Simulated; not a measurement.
# Au8F4Cl4, r2SCAN: a self-consistent calculation at fixed positions

Program: an electronic-structure code (development build), plane waves with its own PAW datasets. The cell is disordered. It was generated, and needn't be a real material.

## Input

Lengths are in Å, energies in eV and positions fractional. Keys for the starting density, mixing and convergence are left out.

```yaml
crystal:
  lattice:
    - [7.273747, 1.313021, -0.84982]
    - [1.092267, 7.311873, 3.9285]
    - [0.165147, -1.220812, 4.966684]
  atoms:
    - { symbol: Au, position: [0.418127, 0.778979, 0.879772] }
    - { symbol: Au, position: [0.645542, 0.602223, 0.507406] }
    - { symbol: Au, position: [0.937591, 0.767462, 0.295414] }
    - { symbol: Au, position: [0.661566, 0.268004, 0.269967] }
    - { symbol: F, position: [0.002026, 0.365032, 0.970979] }
    - { symbol: F, position: [0.278469, 0.574869, 0.730036] }
    - { symbol: F, position: [0.901698, 0.340537, 0.598658] }
    - { symbol: F, position: [0.734334, 0.048079, 0.035099] }
    - { symbol: Cl, position: [0.305628, 0.311023, 0.978253] }
    - { symbol: Cl, position: [0.017235, 0.67551, 0.847956] }
    - { symbol: Cl, position: [0.773343, 0.554495, 0.050119] }
    - { symbol: Cl, position: [0.701486, 0.896475, 0.606898] }
    - { symbol: Au, position: [0.393773, 0.146168, 0.607048] }
    - { symbol: Au, position: [0.241146, 0.947813, 0.273504] }
    - { symbol: Au, position: [0.299825, 0.519821, 0.29864] }
    - { symbol: Au, position: [0.018551, 0.016223, 0.709833] }
kpoints:
  mp_grid: { grid: [3, 3, 4], shift: [0.5, 0.0, 0.0] }
magnetization:
  spin_polarized: false
scf:
  occupations: { method: fermi_dirac, width: 0.0225 }
  lower_state_search: "off"
hamiltonian:
  pseudopotentials: { kind: paw }
  xc: r2scan
basis:
  ecutwfc: 500
```

## Result

- Free energy: -112866.1200 eV per cell, -7054.1325 eV per atom (its zero depends on the PAW datasets)
- Energy extrapolated to zero smearing: -112866.1152 eV per cell
- Valence electrons: 208
- k-points at the start of the run: 19
- Spin: not polarised

Electrons near each atom are the smooth valence density's integral over a sphere (radii in Å: Au 1.40, F 0.96, Cl 1.28). The spheres may overlap, only waves up to 11 Å⁻¹ are summed, and the values aren't ionic charges.

| Atom | Electrons |
|---|---|
| Au 1 | 17.62 |
| Au 2 | 17.60 |
| Au 3 | 17.62 |
| Au 4 | 17.51 |
| F 5 | 6.59 |
| F 6 | 6.66 |
| F 7 | 6.59 |
| F 8 | 6.62 |
| Cl 9 | 6.08 |
| Cl 10 | 6.18 |
| Cl 11 | 6.14 |
| Cl 12 | 6.18 |
| Au 13 | 17.59 |
| Au 14 | 17.60 |
| Au 15 | 17.62 |
| Au 16 | 17.54 |

Long-wave Fourier components of the smooth valence density, as its integral over the cell times exp(-iG·r), in electrons:

| h k l | d, Å | Re | Im |
|---|---|---|---|
| 0 1 0 | 7.804 | 2.67 | 15.7 |
| 1 0 0 | 7.112 | -6.04 | -10.5 |
| 1 1 0 | 6.144 | 16.8 | -1.36 |
| 0 0 1 | 4.863 | -17.8 | -7.97 |
| 0 1 1 | 4.795 | 0.30 | 17.1 |
| 1 -1 0 | 4.668 | 5.19 | -15.6 |
| 1 0 -1 | 4.424 | 1.37 | -8.01 |
| 1 -1 -1 | 4.016 | 3.39 | 15.1 |
| 1 1 1 | 3.937 | 23.3 | -11.1 |
| 0 2 0 | 3.902 | 2.25 | -9.18 |
| 1 2 0 | 3.891 | 13.7 | -2.84 |
| 1 1 -1 | 3.701 | -21.8 | 13.3 |
| 1 0 1 | 3.701 | 13.5 | -3.89 |
| 0 1 -1 | 3.678 | -0.36 | -9.94 |

This state isn't known to be the ground state.
